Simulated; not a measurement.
# H3CaNi, PBE: a self-consistent calculation at fixed positions

Program: an electronic-structure code (development build), plane waves with its own PAW datasets. The cell is strained, with displaced atoms. It was generated, and needn't be a real material.

## Input

Lengths are in Å, energies in eV and positions fractional. Keys for the starting density, mixing and convergence are left out.

```yaml
crystal:
  lattice:
    - [3.44531, -0.004167, 0.021826]
    - [-0.004167, 3.444028, -0.006272]
    - [0.021826, -0.006272, 3.444852]
  atoms:
    - { symbol: H, position: [0.510062, 0.016143, 0.079618] }
    - { symbol: H, position: [0.973164, 0.50162, 0.997606] }
    - { symbol: H, position: [0.053876, 0.983457, 0.538083] }
    - { symbol: Ca, position: [0.485819, 0.517392, 0.516026] }
    - { symbol: Ni, position: [0.991683, 0.995327, 0.960963] }
kpoints:
  mp_grid: { grid: [5, 5, 5], shift: [0.5, 0.0, 0.5] }
magnetization:
  spin_polarized: false
scf:
  occupations: { method: fermi_dirac }
  lower_state_search: "off"
hamiltonian:
  pseudopotentials: { kind: paw }
  xc: pbe
basis:
  ecutwfc: 420
```

## Result

- Free energy: -7706.0208 eV per cell, -1541.2042 eV per atom (its zero depends on the PAW datasets)
- Energy extrapolated to zero smearing: -7706.0096 eV per cell
- Valence electrons: 31
- k-points at the start of the run: 63
- Spin: not polarised

Electrons near each atom are the smooth valence density's integral over a sphere (radii in Å: H 0.66, Ca 1.40, Ni 1.38). The spheres may overlap, only waves up to 11 Å⁻¹ are summed, and the values aren't ionic charges.

| Atom | Electrons |
|---|---|
| H 1 | 0.69 |
| H 2 | 0.70 |
| H 3 | 0.75 |
| Ca 4 | 8.65 |
| Ni 5 | 18.19 |

Long-wave Fourier components of the smooth valence density, as its integral over the cell times exp(-iG·r), in electrons:

| h k l | d, Å | Re | Im |
|---|---|---|---|
| 1 0 0 | 3.445 | 8.92 | 0.12 |
| 0 0 1 | 3.445 | 8.47 | 4.03 |
| 0 1 0 | 3.444 | 9.02 | 1.14 |
| 1 0 1 | 2.451 | 15.9 | 4.29 |
| 0 1 -1 | 2.440 | 15.9 | -2.63 |
| 1 -1 0 | 2.439 | 16.0 | 0.81 |
| 1 1 0 | 2.433 | 16.1 | 0.78 |
| 0 1 1 | 2.431 | 15.5 | 2.12 |
| 1 0 -1 | 2.421 | 15.8 | -1.58 |
| 1 -1 1 | 2.001 | 5.29 | 2.84 |
| 1 1 1 | 1.993 | 5.10 | 4.21 |
| 1 1 -1 | 1.981 | 5.38 | -2.20 |
| 1 -1 -1 | 1.980 | 5.45 | -3.55 |
| 2 0 0 | 1.722 | 12.7 | 1.27 |

This state isn't known to be the ground state.
